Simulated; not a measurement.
# Ba2Zn2P2F2, B3LYP5: a self-consistent calculation at fixed positions

Program: an electronic-structure code (development build), plane waves with its own PAW datasets. The cell is strained, with displaced atoms. It was generated, and needn't be a real material.

## Input

Lengths are in Å, energies in eV and positions fractional. Keys for the starting density, mixing and convergence are left out.

```yaml
crystal:
  lattice:
    - [4.133643, -0.135251, 0.126707]
    - [-0.135251, 4.119235, -0.080701]
    - [0.288311, -0.183629, 9.197764]
  atoms:
    - { symbol: Ba, position: [0.24147, 0.237746, 0.332055] }
    - { symbol: Ba, position: [0.739786, 0.758078, 0.6609] }
    - { symbol: Zn, position: [0.239991, 0.75665, 0.007451] }
    - { symbol: Zn, position: [0.738954, 0.223828, 0.007158] }
    - { symbol: P, position: [0.745639, 0.775334, 0.152588] }
    - { symbol: P, position: [0.242288, 0.237794, 0.869685] }
    - { symbol: F, position: [0.290419, 0.756043, 0.498199] }
    - { symbol: F, position: [0.737017, 0.222789, 0.494844] }
kpoints:
  mp_grid: { grid: [3, 3, 1], shift: [0, 0, 0] }
magnetization:
  spin_polarized: false
scf:
  occupations: { method: fermi_dirac }
hamiltonian:
  pseudopotentials: { kind: paw }
  xc: b3lyp5
basis:
  ecutwfc: 420
```

## Result

The hybrid ran on the mesh above. Its free energy and density were then corrected to a 5×5×2 mesh, by adding the change that a BLYP run showed between the two meshes.

- Free energy: -21712.4970 eV per cell, -2714.0621 eV per atom (its zero depends on the PAW datasets)
- Valence electrons: 68
- k-points at the start of the run: 5
- Spin: not polarised

Electrons near each atom are the smooth valence density's integral over a sphere (radii in Å: Ba 1.40, Zn 1.40, P 1.39, F 0.96). The spheres may overlap, only waves up to 11 Å⁻¹ are summed, and the values aren't ionic charges.

| Atom | Electrons |
|---|---|
| Ba 1 | 7.42 |
| Ba 2 | 7.39 |
| Zn 3 | 11.48 |
| Zn 4 | 11.49 |
| P 5 | 4.73 |
| P 6 | 4.70 |
| F 7 | 6.77 |
| F 8 | 6.78 |

Long-wave Fourier components of the smooth valence density, as its integral over the cell times exp(-iG·r), in electrons:

| h k l | d, Å | Re | Im |
|---|---|---|---|
| 0 0 1 | 9.180 | 5.99 | -1.97 |
| 0 0 2 | 4.590 | 25.7 | -1.32 |
| 1 0 0 | 4.121 | -2.19 | 0.17 |
| 0 1 0 | 4.111 | 4.75 | 0.18 |
| 1 0 1 | 3.847 | -1.85 | -0.97 |
| 0 1 -1 | 3.804 | 4.90 | -0.01 |
| 0 1 1 | 3.701 | -3.29 | -0.91 |
| 1 0 -1 | 3.678 | 5.80 | -0.36 |
| 1 0 2 | 3.162 | 8.51 | 0.36 |
| 0 1 -2 | 3.119 | -8.12 | 0.11 |
| 0 0 3 | 3.060 | 9.47 | -1.90 |
| 0 1 2 | 3.008 | 12.5 | -0.20 |
| 1 -1 0 | 3.008 | -17.1 | 2.24 |
| 1 0 -2 | 2.979 | -11.1 | -0.50 |

This state isn't known to be the ground state.
